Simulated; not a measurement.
# Ge2Gd2Ti2, PBE: a self-consistent calculation at fixed positions

Program: an electronic-structure code (development build), plane waves with its own PAW datasets. The cell matches entry 1532304 of the Crystallography Open Database, at 0.993 times its volume per atom.

## Input

Lengths are in Å, energies in eV and positions fractional. Keys for the starting density, mixing and convergence are left out.

```yaml
crystal:
  lattice:
    - [-2.03548582, 2.03548582, 7.70790587]
    - [2.03548582, -2.03548582, 7.70790587]
    - [2.03548582, 2.03548582, -7.70790587]
  atoms:
    - { symbol: Ge, position: [0.122, 0.122, 0.0] }
    - { symbol: Ge, position: [0.878, 0.878, 0.0] }
    - { symbol: Gd, position: [0.327, 0.327, 0.0] }
    - { symbol: Gd, position: [0.673, 0.673, 0.0] }
    - { symbol: Ti, position: [0.5, 0.0, 0.5] }
    - { symbol: Ti, position: [0.0, 0.5, 0.5] }
kpoints:
  mp_grid: { grid: [5, 5, 6], shift: [0.0, 0.0, 0.5] }
magnetization:
  spin_polarized: true
scf:
  occupations: { method: fermi_dirac }
hamiltonian:
  pseudopotentials: { kind: paw }
  xc: pbe
basis:
  ecutwfc: 420
```

## Result

- Free energy: -32257.9048 eV per cell, -5376.3175 eV per atom (its zero depends on the PAW datasets)
- Energy extrapolated to zero smearing: -32257.8198 eV per cell
- Valence electrons: 88
- k-points at the start of the run: 45
- Spin: collinear
- Total spin moment of the cell: about 17.2 μB

Electrons near each atom are the smooth valence density's integral over a sphere (radii in Å: Ge 1.40, Gd 1.40, Ti 1.40). The spheres may overlap, only waves up to 11 Å⁻¹ are summed, and the values aren't ionic charges. The spin moments are the program's own, from other spheres that don't overlap.

| Atom | Electrons | Spin moment, μB |
|---|---|---|
| Ge 1 | 13.19 | -0.05 |
| Ge 2 | 13.19 | -0.05 |
| Gd 3 | 15.75 | 7.18 |
| Gd 4 | 15.75 | 7.18 |
| Ti 5 | 10.82 | 0.70 |
| Ti 6 | 10.82 | 0.70 |

Long-wave Fourier components of the smooth valence density, as its integral over the cell times exp(-iG·r), in electrons:

| h k l | d, Å | Re | Im |
|---|---|---|---|
| 1 1 -1 | 7.708 | 4.53 | 0.00 |
| 0 1 0 | 3.936 | 4.17 | 0.00 |
| 0 1 -1 | 3.936 | 4.17 | 0.00 |
| 1 0 0 | 3.936 | 4.17 | 0.00 |
| 1 0 -1 | 3.936 | 4.17 | 0.00 |
| 2 2 -2 | 3.854 | -13.7 | 0.00 |
| 1 2 -1 | 3.191 | 8.23 | 0.00 |
| 1 2 -2 | 3.191 | 8.23 | 0.00 |
| 2 1 -1 | 3.191 | 8.23 | 0.00 |
| 2 1 -2 | 3.191 | 8.23 | 0.00 |
| 0 0 1 | 2.879 | 25.0 | 0.00 |
| 1 -1 0 | 2.879 | 25.0 | 0.00 |
| 0 2 -1 | 2.697 | -23.2 | 0.00 |
| 1 1 0 | 2.697 | -23.2 | 0.00 |

This state isn't known to be the ground state.
